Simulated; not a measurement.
# TmH2Ho5As5, PBE: a self-consistent calculation at fixed positions

Program: an electronic-structure code (development build), plane waves with its own PAW datasets. The cell is a stack of two films. It was generated, and needn't be a real material.

## Input

Lengths are in Å, energies in eV and positions fractional. Keys for the starting density, mixing and convergence are left out.

```yaml
crystal:
  lattice:
    - [3.595092, -0.000336, -0.00066]
    - [-0.000336, 3.59591, 0.000455]
    - [-0.003763, 0.002593, 20.518547]
  atoms:
    - { symbol: Tm, position: [0.474434, 0.600388, 0.094494] }
    - { symbol: H, position: [0.460352, 0.104239, 0.031406] }
    - { symbol: H, position: [0.970762, 0.603105, 0.029707] }
    - { symbol: Ho, position: [0.106756, 0.491212, 0.278328] }
    - { symbol: Ho, position: [0.105295, 0.483816, 0.445598] }
    - { symbol: Ho, position: [0.095758, 0.481122, 0.61747] }
    - { symbol: Ho, position: [0.108031, 0.492641, 0.785061] }
    - { symbol: Ho, position: [0.093909, 0.48172, 0.953644] }
    - { symbol: As, position: [0.585586, 0.973336, 0.190016] }
    - { symbol: As, position: [0.618653, 0.006484, 0.361262] }
    - { symbol: As, position: [0.601739, 0.990617, 0.533253] }
    - { symbol: As, position: [0.602456, 0.997103, 0.700462] }
    - { symbol: As, position: [0.593699, 0.987267, 0.872553] }
kpoints:
  mp_grid: { grid: [5, 5, 1], shift: [0.0, 0.0, 0.0] }
magnetization:
  spin_polarized: false
scf:
  occupations: { method: fermi_dirac }
  lower_state_search: "off"
hamiltonian:
  pseudopotentials: { kind: paw }
  xc: pbe
basis:
  ecutwfc: 420
```

## Result

- Free energy: -93819.0444 eV per cell, -7216.8496 eV per atom (its zero depends on the PAW datasets)
- Energy extrapolated to zero smearing: -93817.2676 eV per cell
- Valence electrons: 205
- k-points at the start of the run: 13
- Spin: not polarised

Electrons near each atom are the smooth valence density's integral over a sphere (radii in Å: Tm 1.40, H 0.66, Ho 1.40, As 1.40). The spheres may overlap, only waves up to 11 Å⁻¹ are summed, and the values aren't ionic charges.

| Atom | Electrons |
|---|---|
| Tm 1 | 21.06 |
| H 2 | 0.65 |
| H 3 | 0.79 |
| Ho 4 | 18.96 |
| Ho 5 | 18.98 |
| Ho 6 | 18.99 |
| Ho 7 | 18.98 |
| Ho 8 | 19.16 |
| As 9 | 14.21 |
| As 10 | 14.13 |
| As 11 | 14.09 |
| As 12 | 14.13 |
| As 13 | 14.13 |

Long-wave Fourier components of the smooth valence density, as its integral over the cell times exp(-iG·r), in electrons:

| h k l | d, Å | Re | Im |
|---|---|---|---|
| 0 0 1 | 20.518 | -6.18 | 2.38 |
| 0 0 2 | 10.259 | -4.67 | 2.54 |
| 0 0 3 | 6.840 | -1.93 | 1.37 |
| 0 0 4 | 5.130 | -6.64 | 0.49 |
| 0 0 5 | 4.104 | -7.58 | 0.54 |
| 0 1 0 | 3.596 | -33.2 | 6.78 |
| 1 0 0 | 3.595 | -1.85 | -14.9 |
| 0 1 1 | 3.542 | -3.87 | 11.1 |
| 0 1 -1 | 3.542 | -18.2 | 9.73 |
| 1 0 -1 | 3.541 | -17.6 | -18.3 |
| 1 0 1 | 3.541 | -12.8 | 12.7 |
| 0 0 6 | 3.420 | -19.0 | 24.4 |
| 0 1 2 | 3.394 | -0.83 | 3.43 |
| 0 1 -2 | 3.393 | -23.1 | -0.46 |

This state isn't known to be the ground state.
